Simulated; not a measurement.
# Pb4Mg8, BLYP: a self-consistent calculation at fixed positions

Program: an electronic-structure code (development build), plane waves with its own PAW datasets. The cell is strained, with displaced atoms. It was generated, and needn't be a real material.

## Input

Lengths are in Å, energies in eV and positions fractional. Keys for the starting density, mixing and convergence are left out.

```yaml
crystal:
  lattice:
    - [-6.854725, 3.452341, 3.658941]
    - [3.348116, -3.406667, 7.113715]
    - [3.451638, 3.503992, -0.003099]
  atoms:
    - { symbol: Pb, position: [0.997722, 0.000644, 0.992873] }
    - { symbol: Pb, position: [0.003376, 0.499439, 0.509196] }
    - { symbol: Pb, position: [0.501568, 0.742493, 0.257322] }
    - { symbol: Pb, position: [0.505666, 0.248286, 0.764009] }
    - { symbol: Mg, position: [0.124013, 0.188177, 0.575543] }
    - { symbol: Mg, position: [0.126877, 0.690502, 0.060761] }
    - { symbol: Mg, position: [0.627646, 0.93317, 0.809407] }
    - { symbol: Mg, position: [0.629901, 0.436738, 0.314708] }
    - { symbol: Mg, position: [0.375541, 0.572147, 0.683708] }
    - { symbol: Mg, position: [0.374423, 0.068082, 0.190824] }
    - { symbol: Mg, position: [0.877079, 0.307093, 0.941645] }
    - { symbol: Mg, position: [0.878003, 0.814347, 0.442993] }
kpoints:
  mp_grid: { grid: [3, 2, 4], shift: [0.0, 0.0, 0.5] }
magnetization:
  spin_polarized: false
scf:
  occupations: { method: gaussian, width: 0.0148 }
  lower_state_search: "off"
hamiltonian:
  pseudopotentials: { kind: paw }
  xc: blyp
basis:
  ecutwfc: 420
```

## Result

- Free energy: -63154.9219 eV per cell, -5262.9102 eV per atom (its zero depends on the PAW datasets)
- Energy extrapolated to zero smearing: -63154.9219 eV per cell
- Valence electrons: 136
- k-points at the start of the run: 12
- Spin: not polarised

Electrons near each atom are the smooth valence density's integral over a sphere (radii in Å: Pb 1.40, Mg 1.40). The spheres may overlap, only waves up to 11 Å⁻¹ are summed, and the values aren't ionic charges.

| Atom | Electrons |
|---|---|
| Pb 1 | 12.26 |
| Pb 2 | 12.25 |
| Pb 3 | 12.25 |
| Pb 4 | 12.24 |
| Mg 5 | 8.80 |
| Mg 6 | 8.80 |
| Mg 7 | 8.80 |
| Mg 8 | 8.81 |
| Mg 9 | 8.81 |
| Mg 10 | 8.79 |
| Mg 11 | 8.81 |
| Mg 12 | 8.80 |

Long-wave Fourier components of the smooth valence density, as the integral over the cell of the density times exp(-iG·r), in electrons:

| h k l | d, Å | Re | Im |
|---|---|---|---|
| 0 1 0 | 8.499 | 0.07 | 0.18 |
| 1 0 0 | 8.104 | 0.48 | 0.55 |
| 1 -1 0 | 6.276 | 0.17 | 0.94 |
| 1 1 0 | 5.526 | 1.35 | -0.17 |
| 0 0 1 | 4.722 | 0.15 | 1.81 |
| 1 0 -1 | 4.691 | 0.06 | -1.52 |
| 0 2 0 | 4.250 | -1.96 | -1.87 |
| 0 1 -1 | 4.208 | 0.98 | -3.00 |
| 1 -1 -1 | 4.158 | 1.47 | -0.72 |
| 1 1 -1 | 4.057 | 38.6 | 1.50 |
| 2 0 0 | 4.052 | 38.9 | -1.01 |
| 0 1 1 | 4.051 | 38.6 | -0.89 |
| 1 -2 0 | 3.977 | 40.0 | -1.55 |
| 2 -1 0 | 3.852 | 0.25 | 1.15 |

This state isn't known to be the ground state.
